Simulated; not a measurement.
# F4V2, a composed functional: a self-consistent calculation at fixed positions

Program: an electronic-structure code (development build), plane waves with its own PAW datasets. The cell matches entry 1536149 of the Crystallography Open Database, at 1.026 times its volume per atom.

## Input

Lengths are in Å, energies in eV and positions fractional. Keys for the starting density, mixing and convergence are left out.

```yaml
crystal:
  lattice:
    - [4.84344876, 0.0, 0.0]
    - [0.0, 4.84344876, 0.0]
    - [0.0, 0.0, 3.26224375]
  atoms:
    - { symbol: F, position: [0.305, 0.305, 0.0] }
    - { symbol: F, position: [0.195, 0.805, 0.5] }
    - { symbol: F, position: [0.695, 0.695, 0.0] }
    - { symbol: F, position: [0.805, 0.195, 0.5] }
    - { symbol: V, position: [0.0, 0.0, 0.0] }
    - { symbol: V, position: [0.5, 0.5, 0.5] }
kpoints:
  mp_grid: { grid: [4, 4, 6], shift: [0.0, 0.0, 0.0] }
magnetization:
  spin_polarized: false
scf:
  occupations: { method: fermi_dirac }
  lower_state_search: "off"
hamiltonian:
  pseudopotentials: { kind: paw }
  xc:
    exchange: { pbe: { weight: 1.0, kappa: 0.829, mu: 0.1995 } }
    correlation: pbe
basis:
  ecutwfc: 420
```

## Result

- Free energy: -9039.6883 eV per cell, -1506.6147 eV per atom (its zero depends on the PAW datasets)
- Energy extrapolated to zero smearing: -9039.4469 eV per cell
- Valence electrons: 54
- k-points at the start of the run: 24
- Spin: not polarised

Electrons near each atom are the smooth valence density's integral over a sphere (radii in Å: F 0.96, V 1.40). The spheres may overlap, only waves up to 11 Å⁻¹ are summed, and the values aren't ionic charges.

| Atom | Electrons |
|---|---|
| F 1 | 6.72 |
| F 2 | 6.72 |
| F 3 | 6.72 |
| F 4 | 6.72 |
| V 5 | 12.17 |
| V 6 | 12.17 |

Long-wave Fourier components of the smooth valence density, as its integral over the cell times exp(-iG·r), in electrons:

| h k l | d, Å | Re | Im |
|---|---|---|---|
| 1 1 0 | 3.425 | 20.7 | 0.00 |
| 1 -1 0 | 3.425 | 20.7 | 0.00 |
| 0 1 1 | 2.706 | 8.55 | 0.00 |
| 0 1 -1 | 2.706 | 8.55 | 0.00 |
| 1 0 1 | 2.706 | 8.55 | 0.00 |
| 1 0 -1 | 2.706 | 8.55 | 0.00 |
| 0 2 0 | 2.422 | -0.44 | 0.00 |
| 2 0 0 | 2.422 | -0.44 | 0.00 |
| 1 1 1 | 2.362 | -16.5 | 0.00 |
| 1 1 -1 | 2.362 | -16.5 | 0.00 |
| 1 -1 1 | 2.362 | 16.5 | 0.00 |
| 1 -1 -1 | 2.362 | 16.5 | 0.00 |
| 1 2 0 | 2.166 | 10.4 | 0.00 |
| 1 -2 0 | 2.166 | -10.4 | 0.00 |

This state isn't known to be the ground state.
